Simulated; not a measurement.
# PbTiO3, a composed functional: a self-consistent calculation at fixed positions

Program: an electronic-structure code (development build), plane waves with its own PAW datasets. The cell matches entry 2107521 of the Crystallography Open Database, at 0.988 times its volume per atom.

## Input

Lengths are in Å, energies in eV and positions fractional. Keys for the starting density, mixing and convergence are left out.

```yaml
crystal:
  lattice:
    - [3.88289207, 0.0, 0.0]
    - [0.0, 3.88289207, 0.0]
    - [0.0, 0.0, 4.13254354]
  atoms:
    - { symbol: Pb, position: [0.0, 0.0, 0.0] }
    - { symbol: Ti, position: [0.5, 0.5, 0.5382] }
    - { symbol: O, position: [0.5, 0.5, 0.113] }
    - { symbol: O, position: [0.5, 0.0, 0.615] }
    - { symbol: O, position: [0.0, 0.5, 0.615] }
kpoints:
  mp_grid: { grid: [5, 5, 4], shift: [0.5, 0.5, 0.0] }
magnetization:
  spin_polarized: false
scf:
  occupations: { method: fermi_dirac }
  lower_state_search: "off"
hamiltonian:
  pseudopotentials: { kind: paw }
  xc: { exchange: r2scan, correlation: pbe }
basis:
  ecutwfc: 500
```

## Result

- Free energy: -16134.1588 eV per cell, -3226.8318 eV per atom (its zero depends on the PAW datasets)
- Energy extrapolated to zero smearing: -16134.1588 eV per cell
- Valence electrons: 44
- k-points at the start of the run: 18
- Spin: not polarised

Electrons near each atom are the smooth valence density's integral over a sphere (radii in Å: Pb 1.40, Ti 1.40, O 0.95). The spheres may overlap, only waves up to 11 Å⁻¹ are summed, and the values aren't ionic charges.

| Atom | Electrons |
|---|---|
| Pb 1 | 11.82 |
| Ti 2 | 12.07 |
| O 3 | 5.76 |
| O 4 | 5.77 |
| O 5 | 5.77 |

Long-wave Fourier components of the smooth valence density, as its integral over the cell times exp(-iG·r), in electrons:

| h k l | d, Å | Re | Im |
|---|---|---|---|
| 0 0 1 | 4.133 | -2.77 | 5.52 |
| 0 1 0 | 3.883 | -4.32 | 0.00 |
| 1 0 0 | 3.883 | -4.32 | 0.00 |
| 0 1 1 | 2.830 | 10.3 | 1.21 |
| 0 1 -1 | 2.830 | 10.3 | -1.21 |
| 1 0 1 | 2.830 | 10.3 | 1.21 |
| 1 0 -1 | 2.830 | 10.3 | -1.21 |
| 1 1 0 | 2.746 | 9.14 | 0.00 |
| 1 -1 0 | 2.746 | 9.14 | 0.00 |
| 1 1 1 | 2.287 | 8.10 | -5.88 |
| 1 1 -1 | 2.287 | 8.10 | 5.88 |
| 1 -1 1 | 2.287 | 8.10 | -5.88 |
| 1 -1 -1 | 2.287 | 8.10 | 5.88 |
| 0 0 2 | 2.066 | 10.2 | -11.8 |

This state isn't known to be the ground state.
